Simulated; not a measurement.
# Zr2Mo4, a composed functional: a self-consistent calculation at fixed positions

Program: an electronic-structure code (development build), plane waves with its own PAW datasets. The cell matches entry 1522745 of the Crystallography Open Database, at 0.967 times its volume per atom.

## Input

Lengths are in Å, energies in eV and positions fractional. Keys for the starting density, mixing and convergence are left out.

```yaml
crystal:
  lattice:
    - [0.0, 3.75168359, 3.75168359]
    - [3.75168359, 0.0, 3.75168359]
    - [3.75168359, 3.75168359, 0.0]
  atoms:
    - { symbol: Zr, position: [0.0, 0.0, 0.0] }
    - { symbol: Zr, position: [0.25, 0.25, 0.25] }
    - { symbol: Mo, position: [0.625, 0.625, 0.625] }
    - { symbol: Mo, position: [0.125, 0.625, 0.625] }
    - { symbol: Mo, position: [0.625, 0.625, 0.125] }
    - { symbol: Mo, position: [0.625, 0.125, 0.625] }
kpoints:
  mp_grid: { grid: [4, 4, 4], shift: [0.0, 0.0, 0.0] }
magnetization:
  spin_polarized: false
scf:
  occupations: { method: cold, width: 0.2463 }
  lower_state_search: "off"
hamiltonian:
  pseudopotentials: { kind: paw }
  xc:
    exchange: { pbe: { weight: 1.0, kappa: 1.028, mu: 0.1464 } }
    correlation: lyp
basis:
  ecutwfc: 420
```

## Result

- Free energy: -27893.6913 eV per cell, -4648.9486 eV per atom (its zero depends on the PAW datasets)
- Energy extrapolated to zero smearing: -27893.7078 eV per cell
- Valence electrons: 80
- k-points at the start of the run: 8
- Spin: not polarised

Electrons near each atom are the smooth valence density's integral over a sphere (radii in Å: Zr 1.40, Mo 1.40). The spheres may overlap, only waves up to 11 Å⁻¹ are summed, and the values aren't ionic charges.

| Atom | Electrons |
|---|---|
| Zr 1 | 10.07 |
| Zr 2 | 10.07 |
| Mo 3 | 12.97 |
| Mo 4 | 12.97 |
| Mo 5 | 12.97 |
| Mo 6 | 12.97 |

Long-wave Fourier components of the smooth valence density, as its integral over the cell times exp(-iG·r), in electrons:

| h k l | d, Å | Re | Im |
|---|---|---|---|
| 0 0 1 | 4.332 | -6.35 | 6.35 |
| 0 1 0 | 4.332 | -6.35 | 6.35 |
| 1 0 0 | 4.332 | -6.35 | 6.35 |
| 1 1 1 | 4.332 | -6.35 | -6.35 |
| 1 2 1 | 2.653 | 10.1 | 0.00 |
| 2 1 1 | 2.653 | 10.1 | 0.00 |
| 0 1 -1 | 2.653 | 10.1 | 0.00 |
| 1 0 -1 | 2.653 | 10.1 | 0.00 |
| 1 1 2 | 2.653 | 10.1 | 0.00 |
| 1 -1 0 | 2.653 | 10.1 | 0.00 |
| 0 1 2 | 2.262 | 11.5 | 11.5 |
| 0 2 1 | 2.262 | 11.5 | 11.5 |
| 1 0 2 | 2.262 | 11.5 | 11.5 |
| 1 1 -1 | 2.262 | 11.5 | -11.5 |

This state isn't known to be the ground state.
